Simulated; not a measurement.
# Pb4Sb8, PBE: a self-consistent calculation at fixed positions

Program: an electronic-structure code (development build), plane waves with its own PAW datasets. The cell is a known structure type with other elements put in, then strained and with its atoms displaced. It was generated, and needn't be a real material.

## Input

Lengths are in Å, energies in eV and positions fractional. Keys for the starting density, mixing and convergence are left out.

```yaml
crystal:
  lattice:
    - [6.941822, -0.011938, 0.025426]
    - [-0.011938, 7.179839, -0.069646]
    - [0.025426, -0.069646, 7.204762]
  atoms:
    - { symbol: Pb, position: [0.999282, 0.999054, 0.997954] }
    - { symbol: Pb, position: [0.492804, 0.994372, 0.510738] }
    - { symbol: Pb, position: [0.500527, 0.501878, 0.996113] }
    - { symbol: Pb, position: [0.98986, 0.502213, 0.508328] }
    - { symbol: Sb, position: [0.376974, 0.377091, 0.381604] }
    - { symbol: Sb, position: [0.125438, 0.619072, 0.882866] }
    - { symbol: Sb, position: [0.883055, 0.118956, 0.633485] }
    - { symbol: Sb, position: [0.626469, 0.875215, 0.129333] }
    - { symbol: Sb, position: [0.626072, 0.635299, 0.629827] }
    - { symbol: Sb, position: [0.888175, 0.388585, 0.124288] }
    - { symbol: Sb, position: [0.134745, 0.877197, 0.381041] }
    - { symbol: Sb, position: [0.373448, 0.11864, 0.877351] }
kpoints:
  mp_grid: { grid: [3, 3, 3], shift: [0.5, 0.5, 0.5] }
magnetization:
  spin_polarized: false
scf:
  occupations: { method: fermi_dirac }
  lower_state_search: "off"
hamiltonian:
  pseudopotentials: { kind: paw }
  xc: pbe
basis:
  ecutwfc: 420
```

## Result

- Free energy: -99497.1867 eV per cell, -8291.4322 eV per atom (its zero depends on the PAW datasets)
- Energy extrapolated to zero smearing: -99497.0681 eV per cell
- Valence electrons: 176
- k-points at the start of the run: 14
- Spin: not polarised

Electrons near each atom are the smooth valence density's integral over a sphere (radii in Å: Pb 1.40, Sb 1.40). The spheres may overlap, only waves up to 11 Å⁻¹ are summed, and the values aren't ionic charges.

| Atom | Electrons |
|---|---|
| Pb 1 | 12.15 |
| Pb 2 | 12.18 |
| Pb 3 | 12.13 |
| Pb 4 | 12.14 |
| Sb 5 | 13.02 |
| Sb 6 | 13.10 |
| Sb 7 | 13.06 |
| Sb 8 | 13.05 |
| Sb 9 | 13.09 |
| Sb 10 | 13.06 |
| Sb 11 | 13.07 |
| Sb 12 | 13.07 |

Long-wave Fourier components of the smooth valence density, as its integral over the cell times exp(-iG·r), in electrons:

| h k l | d, Å | Re | Im |
|---|---|---|---|
| 0 0 1 | 7.204 | 0.49 | 2.63 |
| 0 1 0 | 7.179 | 0.25 | 2.63 |
| 1 0 0 | 6.942 | 0.71 | -1.39 |
| 0 1 -1 | 5.135 | -1.69 | -1.83 |
| 0 1 1 | 5.036 | -0.92 | 0.83 |
| 1 0 1 | 5.016 | 0.64 | 0.45 |
| 1 -1 0 | 4.998 | 0.25 | 0.26 |
| 1 1 0 | 4.982 | -2.93 | -2.78 |
| 1 0 -1 | 4.981 | 1.92 | 0.26 |
| 1 -1 1 | 4.143 | 6.15 | 2.08 |
| 1 1 -1 | 4.114 | 6.22 | 0.93 |
| 1 1 1 | 4.082 | 7.16 | 1.99 |
| 1 -1 -1 | 4.071 | 7.43 | 0.28 |
| 0 0 2 | 3.602 | 36.0 | -1.50 |

This state isn't known to be the ground state.
